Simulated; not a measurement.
# BiY, PBE: a self-consistent calculation at fixed positions

Program: an electronic-structure code (development build), plane waves with its own PAW datasets. The cell is a known structure type with other elements put in, at an estimated volume. It was generated, and needn't be a real material.

## Input

Lengths are in Å, energies in eV and positions fractional. Keys for the starting density, mixing and convergence are left out.

```yaml
crystal:
  lattice:
    - [3.871296, 0.0, 0.0]
    - [0.0, 3.871296, 0.0]
    - [0.0, 0.0, 3.871296]
  atoms:
    - { symbol: Bi, position: [0.5, 0.5, 0.5] }
    - { symbol: "Y", position: [0.0, 0.0, 0.0] }
kpoints:
  mp_grid: { grid: [5, 5, 5], shift: [0.5, 0.5, 0.5] }
magnetization:
  spin_polarized: false
scf:
  occupations: { method: fermi_dirac }
  lower_state_search: "off"
hamiltonian:
  pseudopotentials: { kind: paw }
  xc: pbe
basis:
  ecutwfc: 420
```

## Result

- Free energy: -16246.5358 eV per cell, -8123.2679 eV per atom (its zero depends on the PAW datasets)
- Energy extrapolated to zero smearing: -16246.5018 eV per cell
- Valence electrons: 26
- k-points at the start of the run: 10
- Spin: not polarised

Electrons near each atom are the smooth valence density's integral over a sphere (radii in Å: Bi 1.40, Y 1.40). The spheres may overlap, only waves up to 11 Å⁻¹ are summed, and the values aren't ionic charges.

| Atom | Electrons |
|---|---|
| Bi 1 | 12.99 |
| Y 2 | 8.81 |

Long-wave Fourier components of the smooth valence density, as the integral over the cell of the density times exp(-iG·r), in electrons:

| h k l | d, Å | Re | Im |
|---|---|---|---|
| 0 0 1 | 3.871 | -3.35 | 0.00 |
| 0 1 0 | 3.871 | -3.35 | 0.00 |
| 1 0 0 | 3.871 | -3.35 | 0.00 |
| 0 1 1 | 2.737 | 11.7 | 0.00 |
| 0 1 -1 | 2.737 | 11.7 | 0.00 |
| 1 0 1 | 2.737 | 11.7 | 0.00 |
| 1 0 -1 | 2.737 | 11.7 | 0.00 |
| 1 1 0 | 2.737 | 11.7 | 0.00 |
| 1 -1 0 | 2.737 | 11.7 | 0.00 |
| 1 1 1 | 2.235 | -1.70 | 0.00 |
| 1 1 -1 | 2.235 | -1.70 | 0.00 |
| 1 -1 1 | 2.235 | -1.70 | 0.00 |
| 1 -1 -1 | 2.235 | -1.70 | 0.00 |
| 0 0 2 | 1.936 | 6.66 | 0.00 |

This state isn't known to be the ground state.
